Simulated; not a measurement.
# Si4Ce2Ag4, r2SCAN +U: a self-consistent calculation at fixed positions

Program: an electronic-structure code (development build), plane waves with its own PAW datasets. The cell matches entry 1509775 of the Crystallography Open Database, at 0.976 times its volume per atom.

## Input

Lengths are in Å, energies in eV and positions fractional. Keys for the starting density, mixing and convergence are left out.

```yaml
crystal:
  lattice:
    - [0.0, 4.2129486, 0.0]
    - [2.1064743, -2.1064743, 5.27734555]
    - [-4.2129486, 0.0, 10.5546911]
  atoms:
    - { symbol: Si, position: [0.189, 0.378, 0.189] }
    - { symbol: Si, position: [0.689, 0.378, 0.689] }
    - { symbol: Si, position: [0.311, 0.622, 0.311] }
    - { symbol: Si, position: [0.811, 0.622, 0.811] }
    - { symbol: Ce, position: [0.0, 0.0, 0.0], spin: 2.82 }
    - { symbol: Ce, position: [0.5, 0.0, 0.5], spin: -2.82 }
    - { symbol: Ag, position: [0.125, 0.25, 0.625] }
    - { symbol: Ag, position: [0.625, 0.25, 0.125] }
    - { symbol: Ag, position: [0.375, 0.75, 0.875] }
    - { symbol: Ag, position: [0.875, 0.75, 0.375] }
kpoints:
  mp_grid: { grid: [5, 5, 3], shift: [0.0, 0.5, 0.0] }
magnetization:
  spin_polarized: true
scf:
  occupations: { method: fermi_dirac, width: 0.0142 }
  lower_state_search: "off"
hamiltonian:
  pseudopotentials: { kind: paw }
  xc: r2scan
  hubbard: { projectors: atomic, sites: [{ species: Ce, l: f, u_eff: 2.63 }] }
basis:
  ecutwfc: 500
```

## Result

- Free energy: -46154.6061 eV per cell, -4615.4606 eV per atom (its zero depends on the PAW datasets)
- Valence electrons: 116
- Spin: collinear
- Total spin moment of the cell: about 0.0 μB

Electrons near each atom are the smooth valence density's integral over a sphere (radii in Å: Si 1.40, Ce 1.40, Ag 1.40). The spheres may overlap, only waves up to 11 Å⁻¹ are summed, and the values aren't ionic charges. The spin moments are the program's own, from other spheres that don't overlap.

| Atom | Electrons | Spin moment, μB |
|---|---|---|
| Si 1 | 3.52 | 0.00 |
| Si 2 | 3.52 | 0.00 |
| Si 3 | 3.52 | 0.00 |
| Si 4 | 3.52 | 0.00 |
| Ce 5 | 9.28 | 1.00 |
| Ce 6 | 9.28 | -1.00 |
| Ag 7 | 18.41 | 0.00 |
| Ag 8 | 18.41 | 0.00 |
| Ag 9 | 18.41 | 0.00 |
| Ag 10 | 18.41 | 0.00 |

Long-wave Fourier components of the smooth valence density, as its integral over the cell times exp(-iG·r), in electrons:

| h k l | d, Å | Re | Im |
|---|---|---|---|
| 0 1 2 | 5.277 | -48.4 | 0.00 |
| 0 0 2 | 3.913 | 7.54 | 0.00 |
| 0 1 0 | 3.913 | 7.54 | 0.00 |
| 1 0 1 | 3.913 | 7.54 | 0.00 |
| 1 -1 -1 | 3.913 | 7.54 | 0.00 |
| 1 0 -1 | 2.979 | -37.3 | 0.00 |
| 1 -1 1 | 2.979 | -37.3 | 0.00 |
| 0 1 4 | 2.700 | 9.43 | 0.00 |
| 0 2 2 | 2.700 | 9.44 | 0.00 |
| 1 1 3 | 2.700 | 9.45 | 0.00 |
| 1 -2 -3 | 2.700 | 9.45 | 0.00 |
| 0 2 4 | 2.639 | 49.6 | 0.00 |
| 1 0 3 | 2.594 | 51.7 | 0.00 |
| 1 1 1 | 2.594 | 51.7 | 0.00 |

This state isn't known to be the ground state. An open f shell has many self-consistent states, and a run often ends in a higher one.
